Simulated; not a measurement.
# OH2, BLYP: a self-consistent calculation at fixed positions

Program: an electronic-structure code (development build), plane waves with its own PAW datasets. The system is an isolated atom, molecule or cluster in a periodic box.

## Input

Lengths are in Å, energies in eV and positions fractional. Keys for the starting density, mixing and convergence are left out.

```yaml
crystal:
  lattice:
    - [10.826904, 0.0, 0.0]
    - [0.0, 10.91632, 0.0]
    - [0.0, 0.0, 11.233687]
  atoms:
    - { symbol: O, position: [0.500733081, 0.543448718, 0.517245227] }
    - { symbol: H, position: [0.539678193, 0.456551282, 0.5563469] }
    - { symbol: H, position: [0.460321807, 0.50084584, 0.4436531] }
kpoints:
  mp_grid: { grid: [1, 1, 1], shift: [0.0, 0.0, 0.0] }
magnetization:
  spin_polarized: false
scf:
  occupations: { method: fermi_dirac }
  lower_state_search: "off"
hamiltonian:
  pseudopotentials: { kind: paw }
  xc: blyp
basis:
  ecutwfc: 420
```

## Result

- Free energy: -600.5973 eV per cell, -200.1991 eV per atom (its zero depends on the PAW datasets)
- Energy extrapolated to zero smearing: -600.5973 eV per cell
- Valence electrons: 8
- k-points at the start of the run: 1
- Spin: not polarised

Electrons near each atom are the smooth valence density's integral over a sphere (radii in Å: O 0.95, H 0.66). The spheres may overlap, only waves up to 11 Å⁻¹ are summed, and the values aren't ionic charges.

| Atom | Electrons |
|---|---|
| O 1 | 5.72 |
| H 2 | 0.73 |
| H 3 | 0.88 |

Long-wave Fourier components of the smooth valence density, as its integral over the cell times exp(-iG·r), in electrons:

| h k l | d, Å | Re | Im |
|---|---|---|---|
| 0 0 1 | 11.234 | -7.65 | 0.69 |
| 0 1 0 | 10.916 | -7.50 | 1.53 |
| 1 0 0 | 10.827 | -7.70 | 0.03 |
| 0 1 1 | 7.829 | 7.05 | -2.13 |
| 0 1 -1 | 7.829 | 7.29 | -0.85 |
| 1 0 1 | 7.796 | 7.29 | -0.70 |
| 1 0 -1 | 7.796 | 7.44 | 0.64 |
| 1 1 0 | 7.687 | 7.24 | -1.51 |
| 1 -1 0 | 7.687 | 7.19 | 1.46 |
| 1 1 1 | 6.344 | -6.74 | 2.10 |
| 1 1 -1 | 6.344 | -7.12 | 0.83 |
| 1 -1 1 | 6.344 | -6.93 | -0.82 |
| 1 -1 -1 | 6.344 | -6.85 | -2.02 |
| 0 0 2 | 5.617 | 6.71 | -1.26 |

This state isn't known to be the ground state.
